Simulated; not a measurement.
# PbC4Te6, a composed functional: a self-consistent calculation at fixed positions

Program: an electronic-structure code (development build), plane waves with its own PAW datasets. The cell is a known structure type with other elements put in, at an estimated volume. It was generated, and needn't be a real material.

## Input

Lengths are in Å, energies in eV and positions fractional. Keys for the starting density, mixing and convergence are left out.

```yaml
crystal:
  lattice:
    - [6.454155, 0.0, 0.0]
    - [-2.202786, 7.133677, 0.0]
    - [-2.754893, -3.042985, 7.244802]
  atoms:
    - { symbol: Pb, position: [0.0, 0.0, 0.0] }
    - { symbol: C, position: [0.211, 0.131, 0.8091] }
    - { symbol: C, position: [0.789, 0.869, 0.1909] }
    - { symbol: Te, position: [0.3881, 0.0127, 0.7443] }
    - { symbol: Te, position: [0.6119, 0.9873, 0.2557] }
    - { symbol: C, position: [0.192, 0.324, 0.7372] }
    - { symbol: C, position: [0.808, 0.676, 0.2628] }
    - { symbol: Te, position: [0.3306, 0.4104, 0.617] }
    - { symbol: Te, position: [0.6694, 0.5896, 0.383] }
    - { symbol: Te, position: [0.028, 0.4587, 0.7829] }
    - { symbol: Te, position: [0.972, 0.5413, 0.2171] }
kpoints:
  mp_grid: { grid: [3, 3, 3], shift: [0.0, 0.5, 0.0] }
magnetization:
  spin_polarized: false
scf:
  occupations: { method: fermi_dirac }
  lower_state_search: "off"
hamiltonian:
  pseudopotentials: { kind: paw }
  xc: { exchange: r2scan, correlation: pbesol }
basis:
  ecutwfc: 500
```

## Result

- Free energy: -54948.0245 eV per cell, -4995.2750 eV per atom (its zero depends on the PAW datasets)
- Energy extrapolated to zero smearing: -54947.9069 eV per cell
- Valence electrons: 126
- k-points at the start of the run: 14
- Spin: not polarised

Electrons near each atom are the smooth valence density's integral over a sphere (radii in Å: Pb 1.40, C 1.06, Te 1.40). The spheres may overlap, only waves up to 11 Å⁻¹ are summed, and the values aren't ionic charges.

| Atom | Electrons |
|---|---|
| Pb 1 | 11.77 |
| C 2 | 3.95 |
| C 3 | 3.95 |
| Te 4 | 14.48 |
| Te 5 | 14.48 |
| C 6 | 4.74 |
| C 7 | 4.74 |
| Te 8 | 14.77 |
| Te 9 | 14.77 |
| Te 10 | 14.61 |
| Te 11 | 14.61 |

Long-wave Fourier components of the smooth valence density, as its integral over the cell times exp(-iG·r), in electrons:

| h k l | d, Å | Re | Im |
|---|---|---|---|
| 0 0 1 | 7.245 | -2.21 | 0.00 |
| 0 1 0 | 6.577 | -9.25 | 0.00 |
| 0 1 -1 | 6.212 | -5.59 | 0.00 |
| 1 0 -1 | 5.795 | -22.9 | 0.00 |
| 1 0 0 | 5.544 | 8.11 | 0.00 |
| 1 -1 0 | 5.510 | 2.01 | 0.00 |
| 1 -1 -1 | 4.641 | -5.64 | 0.00 |
| 1 -1 1 | 4.169 | -10.2 | 0.00 |
| 0 1 1 | 4.137 | 46.3 | 0.00 |
| 1 1 -1 | 4.104 | 1.72 | 0.00 |
| 1 0 -2 | 3.919 | 18.0 | 0.00 |
| 0 1 -2 | 3.869 | 12.2 | 0.00 |
| 1 0 1 | 3.691 | 63.3 | 0.00 |
| 0 0 2 | 3.622 | -39.9 | 0.00 |

This state isn't known to be the ground state.
